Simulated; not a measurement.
# S, r2SCAN: a self-consistent calculation at fixed positions

Program: an electronic-structure code (development build), plane waves with its own PAW datasets. The system is an isolated atom, molecule or cluster in a periodic box.

## Input

Lengths are in Å, energies in eV and positions fractional. Keys for the starting density, mixing and convergence are left out.

```yaml
crystal:
  lattice:
    - [9.261516, 0.0, 0.0]
    - [0.0, 10.173035, 0.0]
    - [0.0, 0.0, 11.685658]
  atoms:
    - { symbol: S, position: [0.332904, 0.901494, 0.995182] }
kpoints:
  mp_grid: { grid: [1, 1, 1], shift: [0.0, 0.0, 0.0] }
magnetization:
  spin_polarized: false
scf:
  occupations: { method: fermi_dirac }
  lower_state_search: "off"
hamiltonian:
  pseudopotentials: { kind: paw }
  xc: r2scan
basis:
  ecutwfc: 500
```

## Result

- Free energy: -901.7073 eV per cell, -901.7073 eV per atom (its zero depends on the PAW datasets)
- Energy extrapolated to zero smearing: -901.5163 eV per cell
- Valence electrons: 6
- k-points at the start of the run: 1
- Spin: not polarised

Electrons near each atom are the smooth valence density's integral over a sphere (radii in Å: S 1.32). The spheres may overlap, only waves up to 11 Å⁻¹ are summed, and the values aren't ionic charges.

| Atom | Electrons |
|---|---|
| S 1 | 4.69 |

Long-wave Fourier components of the smooth valence density, as its integral over the cell times exp(-iG·r), in electrons:

| h k l | d, Å | Re | Im |
|---|---|---|---|
| 0 0 1 | 11.686 | 5.64 | 0.17 |
| 0 1 0 | 10.173 | 4.51 | 3.21 |
| 1 0 0 | 9.261 | -2.71 | -4.73 |
| 0 1 1 | 7.673 | 4.15 | 3.15 |
| 0 1 -1 | 7.673 | 4.34 | 2.89 |
| 1 0 1 | 7.258 | -2.42 | -4.52 |
| 1 0 -1 | 7.258 | -2.69 | -4.37 |
| 1 1 0 | 6.848 | 0.49 | -5.01 |
| 1 -1 0 | 6.848 | -4.57 | -2.10 |
| 1 1 1 | 5.909 | 0.61 | -4.70 |
| 1 1 -1 | 5.909 | 0.32 | -4.73 |
| 1 -1 1 | 5.909 | -4.25 | -2.11 |
| 1 -1 -1 | 5.909 | -4.37 | -1.85 |
| 0 0 2 | 5.843 | 4.71 | 0.28 |

This state isn't known to be the ground state.
